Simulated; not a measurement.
# Sr2IrO4, BLYP +U: a self-consistent calculation at fixed positions

Program: an electronic-structure code (development build), plane waves with its own PAW datasets. The cell is a known structure type with other elements put in, then strained and with its atoms displaced. It was generated, and needn't be a real material.

## Input

Lengths are in Å, energies in eV and positions fractional. Keys for the starting density, mixing and convergence are left out.

```yaml
crystal:
  lattice:
    - [-0.093861, 3.865086, 0.007647]
    - [3.740279, -0.093861, 0.085265]
    - [1.683057, 1.873044, -6.450226]
  atoms:
    - { symbol: Sr, position: [0.363391, 0.339919, 0.316217] }
    - { symbol: Sr, position: [0.700808, 0.695714, 0.679586] }
    - { symbol: Ir, position: [0.018018, 0.055975, 0.992284] }
    - { symbol: O, position: [0.501889, 0.966592, 0.02094] }
    - { symbol: O, position: [0.081193, 0.49419, 0.00498] }
    - { symbol: O, position: [0.203168, 0.207134, 0.657397] }
    - { symbol: O, position: [0.805969, 0.815938, 0.289022] }
kpoints:
  mp_grid: { grid: [5, 5, 3], shift: [0.0, 0.5, 0.0] }
magnetization:
  spin_polarized: true
scf:
  occupations: { method: fermi_dirac }
hamiltonian:
  pseudopotentials: { kind: paw }
  xc: blyp
  hubbard:
    projectors: all-electron-ortho-atomic
    sites: [{ species: Ir, l: d, u: 3.38, j: 0.59 }]
basis:
  ecutwfc: 420
```

## Result

- Free energy: -21350.8571 eV per cell, -3050.1224 eV per atom (its zero depends on the PAW datasets)
- Energy extrapolated to zero smearing: -21350.8371 eV per cell
- Valence electrons: 61
- k-points at the start of the run: 38
- Spin: collinear
- Total spin moment of the cell: about 1.0 μB

Electrons near each atom are the smooth valence density's integral over a sphere (radii in Å: Sr 1.40, Ir 1.40, O 0.95). The spheres may overlap, only waves up to 11 Å⁻¹ are summed, and the values aren't ionic charges. The spin moments are the program's own, from other spheres that don't overlap.

| Atom | Electrons | Spin moment, μB |
|---|---|---|
| Sr 1 | 8.25 | 0.00 |
| Sr 2 | 8.08 | 0.00 |
| Ir 3 | 17.15 | 0.29 |
| O 4 | 5.80 | 0.09 |
| O 5 | 6.00 | 0.22 |
| O 6 | 5.68 | 0.01 |
| O 7 | 5.72 | 0.01 |

Eigenvalues of the Hubbard occupation matrices (spin up; spin down):

- Ir 3 5d: 0.44 0.46 0.96 0.97 0.99; 0.43 0.46 0.60 0.84 0.97

Long-wave Fourier components of the smooth valence density, as its integral over the cell times exp(-iG·r), in electrons:

| h k l | d, Å | Re | Im |
|---|---|---|---|
| 0 0 1 | 6.492 | 14.9 | -1.12 |
| 1 0 0 | 3.707 | 8.49 | -2.73 |
| 1 0 1 | 3.696 | 11.6 | -0.19 |
| 0 1 0 | 3.632 | 9.11 | -2.80 |
| 0 1 1 | 3.547 | 11.0 | -1.54 |
| 0 0 2 | 3.246 | 6.83 | -2.74 |
| 0 1 -1 | 2.892 | 8.72 | -1.55 |
| 1 0 -1 | 2.889 | 8.86 | -4.29 |
| 1 0 2 | 2.873 | 9.55 | -5.23 |
| 0 1 2 | 2.767 | 9.14 | -5.11 |
| 1 -1 0 | 2.753 | 17.9 | 4.95 |
| 1 1 1 | 2.620 | 14.8 | -3.52 |
| 1 -1 1 | 2.561 | -5.83 | 5.59 |
| 1 -1 -1 | 2.509 | -5.45 | 4.56 |

This state isn't known to be the ground state.
